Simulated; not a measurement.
# Cu3SbS4, revPBE: a self-consistent calculation at fixed positions

Program: an electronic-structure code (development build), plane waves with its own PAW datasets. The cell matches entry 9011133 of the Crystallography Open Database, at 1.005 times its volume per atom.

## Input

Lengths are in Å, energies in eV and positions fractional. Keys for the starting density, mixing and convergence are left out.

```yaml
crystal:
  lattice:
    - [-2.69687376, 2.69687376, 5.38573452]
    - [2.69687376, -2.69687376, 5.38573452]
    - [2.69687376, 2.69687376, -5.38573452]
  atoms:
    - { symbol: Cu, position: [0.5, 0.5, 0.0] }
    - { symbol: Cu, position: [0.75, 0.25, 0.5] }
    - { symbol: Cu, position: [0.25, 0.75, 0.5] }
    - { symbol: Sb, position: [0.0, 0.0, 0.0] }
    - { symbol: S, position: [0.387, 0.387, 0.51] }
    - { symbol: S, position: [0.613, 0.123, 0.0] }
    - { symbol: S, position: [0.877, 0.877, 0.49] }
    - { symbol: S, position: [0.123, 0.613, 0.0] }
kpoints:
  mp_grid: { grid: [4, 4, 5], shift: [0.0, 0.0, 0.5] }
magnetization:
  spin_polarized: false
scf:
  occupations: { method: fermi_dirac, width: 0.0231 }
  lower_state_search: "off"
hamiltonian:
  pseudopotentials: { kind: paw }
  xc: revpbe
basis:
  ecutwfc: 420
```

## Result

- Free energy: -29997.1700 eV per cell, -3749.6463 eV per atom (its zero depends on the PAW datasets)
- Energy extrapolated to zero smearing: -29997.1694 eV per cell
- Valence electrons: 96
- k-points at the start of the run: 27
- Spin: not polarised

Electrons near each atom are the smooth valence density's integral over a sphere (radii in Å: Cu 1.40, Sb 1.40, S 1.32). The spheres may overlap, only waves up to 11 Å⁻¹ are summed, and the values aren't ionic charges.

| Atom | Electrons |
|---|---|
| Cu 1 | 18.63 |
| Cu 2 | 18.81 |
| Cu 3 | 18.81 |
| Sb 4 | 13.23 |
| S 5 | 5.47 |
| S 6 | 5.47 |
| S 7 | 5.46 |
| S 8 | 5.47 |

Long-wave Fourier components of the smooth valence density, as its integral over the cell times exp(-iG·r), in electrons:

| h k l | d, Å | Re | Im |
|---|---|---|---|
| 1 1 -1 | 5.386 | -6.70 | 0.00 |
| 0 1 0 | 4.823 | -5.64 | 0.00 |
| 0 1 -1 | 4.823 | -5.63 | 0.00 |
| 1 0 0 | 4.823 | -5.64 | 0.00 |
| 1 0 -1 | 4.823 | -5.63 | 0.00 |
| 0 0 1 | 3.814 | -5.65 | 0.00 |
| 1 -1 0 | 3.814 | -5.65 | 0.00 |
| 0 2 -1 | 3.112 | 53.4 | -11.1 |
| 1 1 0 | 3.112 | 53.4 | 11.1 |
| 1 1 -2 | 3.112 | 53.4 | 11.1 |
| 2 0 -1 | 3.112 | 53.4 | -11.1 |
| 1 2 -2 | 2.989 | -5.64 | 0.00 |
| 1 2 -1 | 2.989 | -5.64 | 0.00 |
| 2 1 -2 | 2.989 | -5.64 | 0.00 |

This state isn't known to be the ground state.
